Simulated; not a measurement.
# ErSb, PBE: a self-consistent calculation at fixed positions

Program: an electronic-structure code (development build), plane waves with its own PAW datasets. The cell matches entry 9008629 of the Crystallography Open Database, at 1.011 times its volume per atom.

## Input

Lengths are in Å, energies in eV and positions fractional. Keys for the starting density, mixing and convergence are left out.

```yaml
crystal:
  lattice:
    - [0.0, 3.064362, 3.064362]
    - [3.064362, 0.0, 3.064362]
    - [3.064362, 3.064362, 0.0]
  atoms:
    - { symbol: Er, position: [0.0, 0.0, 0.0] }
    - { symbol: Sb, position: [0.5, 0.5, 0.5] }
kpoints:
  mp_grid: { grid: [5, 5, 5], shift: [0.0, 0.0, 0.0] }
magnetization:
  spin_polarized: false
scf:
  occupations: { method: fermi_dirac }
  lower_state_search: "off"
hamiltonian:
  pseudopotentials: { kind: paw }
  xc: pbe
basis:
  ecutwfc: 420
```

## Result

- Free energy: -18572.4740 eV per cell, -9286.2370 eV per atom (its zero depends on the PAW datasets)
- Energy extrapolated to zero smearing: -18572.1985 eV per cell
- Valence electrons: 37
- k-points at the start of the run: 10
- Spin: not polarised

Electrons near each atom are the smooth valence density's integral over a sphere (radii in Å: Er 1.40, Sb 1.40). The spheres may overlap, only waves up to 11 Å⁻¹ are summed, and the values aren't ionic charges.

| Atom | Electrons |
|---|---|
| Er 1 | 19.98 |
| Sb 2 | 13.28 |

Long-wave Fourier components of the smooth valence density, as its integral over the cell times exp(-iG·r), in electrons:

| h k l | d, Å | Re | Im |
|---|---|---|---|
| 0 0 1 | 3.538 | 5.84 | 0.00 |
| 0 1 0 | 3.538 | 5.84 | 0.00 |
| 1 0 0 | 3.538 | 5.84 | 0.00 |
| 1 1 1 | 3.538 | 5.84 | 0.00 |
| 0 1 1 | 3.064 | 23.8 | 0.00 |
| 1 0 1 | 3.064 | 23.8 | 0.00 |
| 1 1 0 | 3.064 | 23.8 | 0.00 |
| 0 1 -1 | 2.167 | 17.6 | 0.00 |
| 1 0 -1 | 2.167 | 17.6 | 0.00 |
| 1 1 2 | 2.167 | 17.6 | 0.00 |
| 1 2 1 | 2.167 | 17.6 | 0.00 |
| 1 -1 0 | 2.167 | 17.6 | 0.00 |
| 2 1 1 | 2.167 | 17.6 | 0.00 |
| 1 1 -1 | 1.848 | 4.10 | 0.00 |

This state isn't known to be the ground state.
